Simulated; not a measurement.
# Ni4Se4Tl2, PBE: a self-consistent calculation at fixed positions

Program: an electronic-structure code (development build), plane waves with its own PAW datasets. The cell is strained, with displaced atoms. It was generated, and needn't be a real material.

## Input

Lengths are in Å, energies in eV and positions fractional. Keys for the starting density, mixing and convergence are left out.

```yaml
crystal:
  lattice:
    - [-2.035079, 1.803808, 6.621135]
    - [3.861325, -0.080095, -0.037114]
    - [-0.160191, 7.610449, -0.160119]
  atoms:
    - { symbol: Ni, position: [0.492448, 0.295251, 0.645116] }
    - { symbol: Ni, position: [0.495079, 0.25384, 0.101343] }
    - { symbol: Ni, position: [0.493573, 0.740342, 0.87637] }
    - { symbol: Ni, position: [0.533789, 0.747984, 0.353718] }
    - { symbol: Se, position: [0.730858, 0.3741, 0.315185] }
    - { symbol: Se, position: [0.734428, 0.396314, 0.827942] }
    - { symbol: Se, position: [0.275014, 0.629812, 0.171076] }
    - { symbol: Se, position: [0.291135, 0.695616, 0.679255] }
    - { symbol: Tl, position: [0.016375, 0.026564, 0.995543] }
    - { symbol: Tl, position: [0.011603, 0.008102, 0.496093] }
kpoints:
  mp_grid: { grid: [3, 5, 3], shift: [0.5, 0.0, 0.0] }
magnetization:
  spin_polarized: false
scf:
  occupations: { method: fermi_dirac }
  lower_state_search: "off"
hamiltonian:
  pseudopotentials: { kind: paw }
  xc: pbe
basis:
  ecutwfc: 420
```

## Result

- Free energy: -68125.5326 eV per cell, -6812.5533 eV per atom (its zero depends on the PAW datasets)
- Energy extrapolated to zero smearing: -68125.3645 eV per cell
- Valence electrons: 162
- k-points at the start of the run: 23
- Spin: not polarised

Electrons near each atom are the smooth valence density's integral over a sphere (radii in Å: Ni 1.38, Se 1.40, Tl 1.40). The spheres may overlap, only waves up to 11 Å⁻¹ are summed, and the values aren't ionic charges.

| Atom | Electrons |
|---|---|
| Ni 1 | 17.72 |
| Ni 2 | 17.75 |
| Ni 3 | 17.85 |
| Ni 4 | 17.64 |
| Se 5 | 15.11 |
| Se 6 | 15.12 |
| Se 7 | 15.12 |
| Se 8 | 15.18 |
| Tl 9 | 11.21 |
| Tl 10 | 11.18 |

Long-wave Fourier components of the smooth valence density, as the integral over the cell of the density times exp(-iG·r), in electrons:

| h k l | d, Å | Re | Im |
|---|---|---|---|
| 0 0 1 | 7.391 | 6.86 | 1.61 |
| 1 0 0 | 6.637 | -54.0 | 0.10 |
| 1 0 1 | 5.648 | -0.56 | -5.46 |
| 1 0 -1 | 4.442 | -8.30 | 0.32 |
| 1 -1 0 | 3.725 | -5.60 | -2.60 |
| 0 0 2 | 3.695 | -15.9 | 0.83 |
| 0 1 0 | 3.684 | -19.8 | 3.05 |
| 1 0 2 | 3.613 | -17.3 | -0.72 |
| 1 -1 1 | 3.470 | 2.61 | -0.54 |
| 0 1 1 | 3.340 | -1.68 | -3.74 |
| 2 0 1 | 3.337 | -5.43 | 6.44 |
| 2 0 0 | 3.319 | 27.0 | -0.86 |
| 0 1 -1 | 3.256 | -1.55 | -2.54 |
| 1 -1 -1 | 3.200 | -8.80 | -0.04 |

This state isn't known to be the ground state. Spin polarisation was switched off, and a magnetic state may lie much lower.
